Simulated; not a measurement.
# Pt7Cu, PBE0: a self-consistent calculation at fixed positions

Program: an electronic-structure code (development build), plane waves with its own PAW datasets. The cell is strained, with displaced atoms. It was generated, and needn't be a real material.

## Input

Lengths are in Å, energies in eV and positions fractional. Keys for the starting density, mixing and convergence are left out.

```yaml
crystal:
  lattice:
    - [0.072641, 3.735112, 3.830047]
    - [3.934422, 0.03951, 3.863178]
    - [3.989896, 3.823717, -0.015964]
  atoms:
    - { symbol: Pt, position: [0.455109, 0.534866, 0.494659] }
    - { symbol: Pt, position: [0.459346, 0.012919, 0.998819] }
    - { symbol: Pt, position: [0.485624, 0.056462, 0.488555] }
    - { symbol: Pt, position: [0.956417, 0.481102, 0.521951] }
    - { symbol: Pt, position: [0.987587, 0.520937, 0.053424] }
    - { symbol: Pt, position: [0.532443, 0.445653, 0.027665] }
    - { symbol: Pt, position: [0.977927, 0.977524, 0.485874] }
    - { symbol: Cu, position: [0.006031, 0.006289, 0.987303] }
kpoints:
  mp_grid: { grid: [3, 2, 2], shift: [0, 0, 0] }
magnetization:
  spin_polarized: false
scf:
  occupations: { method: gaussian, width: 0.0469 }
hamiltonian:
  pseudopotentials: { kind: paw }
  xc: pbe0
basis:
  ecutwfc: 420
```

## Result

The hybrid ran on the mesh above. Its free energy and density were then corrected to a 4×4×4 mesh, by adding the change that a PBE run showed between the two meshes.

- Free energy: -94278.5583 eV per cell, -11784.8198 eV per atom (its zero depends on the PAW datasets)
- Valence electrons: 145
- k-points at the start of the run: 8
- Spin: not polarised

Electrons near each atom are the smooth valence density's integral over a sphere (radii in Å: Pt 1.40, Cu 1.40). The spheres may overlap, only waves up to 11 Å⁻¹ are summed, and the values aren't ionic charges.

| Atom | Electrons |
|---|---|
| Pt 1 | 17.33 |
| Pt 2 | 17.24 |
| Pt 3 | 17.47 |
| Pt 4 | 17.35 |
| Pt 5 | 17.30 |
| Pt 6 | 17.37 |
| Pt 7 | 17.34 |
| Cu 8 | 18.98 |

Long-wave Fourier components of the smooth valence density, as its integral over the cell times exp(-iG·r), in electrons:

| h k l | d, Å | Re | Im |
|---|---|---|---|
| 0 0 1 | 4.502 | 1.77 | -6.50 |
| 1 1 1 | 4.475 | 4.11 | -3.27 |
| 0 1 0 | 4.415 | 2.91 | -6.19 |
| 1 0 0 | 4.364 | 3.31 | 0.32 |
| 0 1 1 | 3.924 | 5.14 | 1.41 |
| 1 1 0 | 3.854 | 3.93 | 1.84 |
| 1 0 1 | 3.758 | 3.59 | 0.20 |
| 1 1 2 | 2.760 | 5.50 | 9.57 |
| 1 2 1 | 2.756 | 3.65 | -24.5 |
| 1 0 -1 | 2.743 | 3.98 | -1.65 |
| 0 1 -1 | 2.708 | 5.74 | -5.79 |
| 2 1 1 | 2.673 | 3.27 | 13.6 |
| 1 -1 0 | 2.670 | 3.40 | -11.2 |
| 1 2 2 | 2.375 | 1.09 | 3.46 |

This state isn't known to be the ground state.
